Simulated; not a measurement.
# Cs3In2Br2O5, r2SCAN: a self-consistent calculation at fixed positions

Program: an electronic-structure code (development build), plane waves with its own PAW datasets. The cell is a known structure type with other elements put in, then strained and with its atoms displaced. It was generated, and needn't be a real material.

## Input

Lengths are in Å, energies in eV and positions fractional. Keys for the starting density, mixing and convergence are left out.

```yaml
crystal:
  lattice:
    - [0.030429, 4.401962, -0.073708]
    - [4.215782, 0.030429, 0.080269]
    - [1.879207, 2.440157, -13.901173]
  atoms:
    - { symbol: Cs, position: [0.455378, 0.435445, 0.991209] }
    - { symbol: Cs, position: [0.360202, 0.392084, 0.309275] }
    - { symbol: Cs, position: [0.627452, 0.603065, 0.675027] }
    - { symbol: In, position: [0.112282, 0.063315, 0.847663] }
    - { symbol: In, position: [0.940688, 0.921302, 0.166134] }
    - { symbol: Br, position: [0.260562, 0.234161, 0.587243] }
    - { symbol: Br, position: [0.757171, 0.789068, 0.412382] }
    - { symbol: O, position: [0.612028, 0.058938, 0.826425] }
    - { symbol: O, position: [0.125976, 0.565891, 0.813535] }
    - { symbol: O, position: [0.404809, 0.903871, 0.17151] }
    - { symbol: O, position: [0.978835, 0.427649, 0.190084] }
    - { symbol: O, position: [0.031795, 0.039816, 0.981418] }
kpoints:
  mp_grid: { grid: [4, 4, 2], shift: [0.5, 0.0, 0.0] }
magnetization:
  spin_polarized: false
scf:
  occupations: { method: fermi_dirac }
  lower_state_search: "off"
hamiltonian:
  pseudopotentials: { kind: paw }
  xc: r2scan
basis:
  ecutwfc: 500
```

## Result

- Free energy: -36707.9663 eV per cell, -3058.9972 eV per atom (its zero depends on the PAW datasets)
- Energy extrapolated to zero smearing: -36707.6984 eV per cell
- Valence electrons: 97
- k-points at the start of the run: 16
- Spin: not polarised

Electrons near each atom are the smooth valence density's integral over a sphere (radii in Å: Cs 1.40, In 1.40, Br 1.40, O 0.95). The spheres may overlap, only waves up to 11 Å⁻¹ are summed, and the values aren't ionic charges.

| Atom | Electrons |
|---|---|
| Cs 1 | 6.74 |
| Cs 2 | 6.76 |
| Cs 3 | 6.76 |
| In 4 | 11.81 |
| In 5 | 11.39 |
| Br 6 | 6.06 |
| Br 7 | 6.02 |
| O 8 | 5.52 |
| O 9 | 5.56 |
| O 10 | 5.56 |
| O 11 | 5.59 |
| O 12 | 5.66 |

Long-wave Fourier components of the smooth valence density, as its integral over the cell times exp(-iG·r), in electrons:

| h k l | d, Å | Re | Im |
|---|---|---|---|
| 0 0 1 | 13.892 | 19.5 | 0.21 |
| 0 0 2 | 6.946 | -15.4 | 2.17 |
| 0 0 3 | 4.630 | -18.4 | 6.95 |
| 1 0 1 | 4.368 | 15.7 | -8.52 |
| 1 0 0 | 4.324 | 9.96 | -8.07 |
| 0 1 0 | 4.189 | 10.7 | -1.79 |
| 0 1 1 | 4.143 | 18.4 | -2.15 |
| 1 0 2 | 4.026 | 0.67 | 0.79 |
| 1 0 -1 | 3.924 | 6.41 | -2.49 |
| 0 1 -1 | 3.890 | 5.82 | -3.07 |
| 0 1 2 | 3.783 | 6.24 | -0.94 |
| 1 0 3 | 3.507 | -7.73 | 5.13 |
| 0 0 4 | 3.473 | -11.1 | 4.67 |
| 0 1 -2 | 3.419 | -3.95 | -6.12 |

This state isn't known to be the ground state.
